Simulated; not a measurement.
# Al2HgSe4, r2SCAN50: a self-consistent calculation at fixed positions

Program: an electronic-structure code (development build), plane waves with its own PAW datasets. The cell matches entry 1537368 of the Crystallography Open Database, at 1.047 times its volume per atom.

## Input

Lengths are in Å, energies in eV and positions fractional. Keys for the starting density, mixing and convergence are left out.

```yaml
crystal:
  lattice:
    - [0.0, 5.796297, 0.0]
    - [5.796297, 0.0, 0.0]
    - [2.898149, 2.898149, -5.453069]
  atoms:
    - { symbol: Al, position: [0.75, 0.25, 0.5] }
    - { symbol: Hg, position: [0.0, 0.0, 0.0] }
    - { symbol: Se, position: [0.403, 0.413, 0.724] }
    - { symbol: Se, position: [0.587, 0.127, 0.276] }
    - { symbol: Se, position: [0.873, 0.863, 0.724] }
    - { symbol: Se, position: [0.137, 0.597, 0.276] }
    - { symbol: Al, position: [0.5, 0.5, 0.0] }
kpoints:
  mp_grid: { grid: [2, 2, 2], shift: [0, 0, 0] }
magnetization:
  spin_polarized: false
scf:
  occupations: { method: fermi_dirac }
hamiltonian:
  pseudopotentials: { kind: paw }
  xc: r2scan50
basis:
  ecutwfc: 500
```

## Result

The hybrid ran on the mesh above. Its free energy and density were then corrected to a 4×4×4 mesh, by adding the change that an r2SCAN run showed between the two meshes.

- Free energy: -36815.9833 eV per cell, -5259.4262 eV per atom (its zero depends on the PAW datasets)
- Valence electrons: 90
- k-points at the start of the run: 4
- Spin: not polarised

Electrons near each atom are the smooth valence density's integral over a sphere (radii in Å: Al 1.40, Hg 1.40, Se 1.40). The spheres may overlap, only waves up to 11 Å⁻¹ are summed, and the values aren't ionic charges.

| Atom | Electrons |
|---|---|
| Al 1 | 2.13 |
| Hg 2 | 18.55 |
| Se 3 | 15.16 |
| Se 4 | 15.16 |
| Se 5 | 15.16 |
| Se 6 | 15.16 |
| Al 7 | 2.17 |

Long-wave Fourier components of the smooth valence density, as its integral over the cell times exp(-iG·r), in electrons:

| h k l | d, Å | Re | Im |
|---|---|---|---|
| 0 0 1 | 5.453 | 7.84 | 0.00 |
| 0 1 0 | 5.118 | 10.6 | -0.19 |
| 0 1 1 | 5.118 | 10.6 | 0.19 |
| 1 0 0 | 5.118 | 10.6 | 0.19 |
| 1 0 1 | 5.118 | 10.6 | -0.19 |
| 1 1 1 | 4.099 | 15.9 | 0.00 |
| 1 -1 0 | 4.099 | 15.9 | 0.00 |
| 1 1 0 | 3.276 | 14.5 | 44.8 |
| 1 1 2 | 3.276 | 14.5 | -44.8 |
| 1 -1 1 | 3.276 | 14.5 | 44.8 |
| 1 -1 -1 | 3.276 | 14.5 | -44.8 |
| 0 1 2 | 3.080 | 17.1 | -1.03 |
| 0 1 -1 | 3.080 | 17.1 | 1.03 |
| 1 0 2 | 3.080 | 17.1 | 1.03 |

This state isn't known to be the ground state.
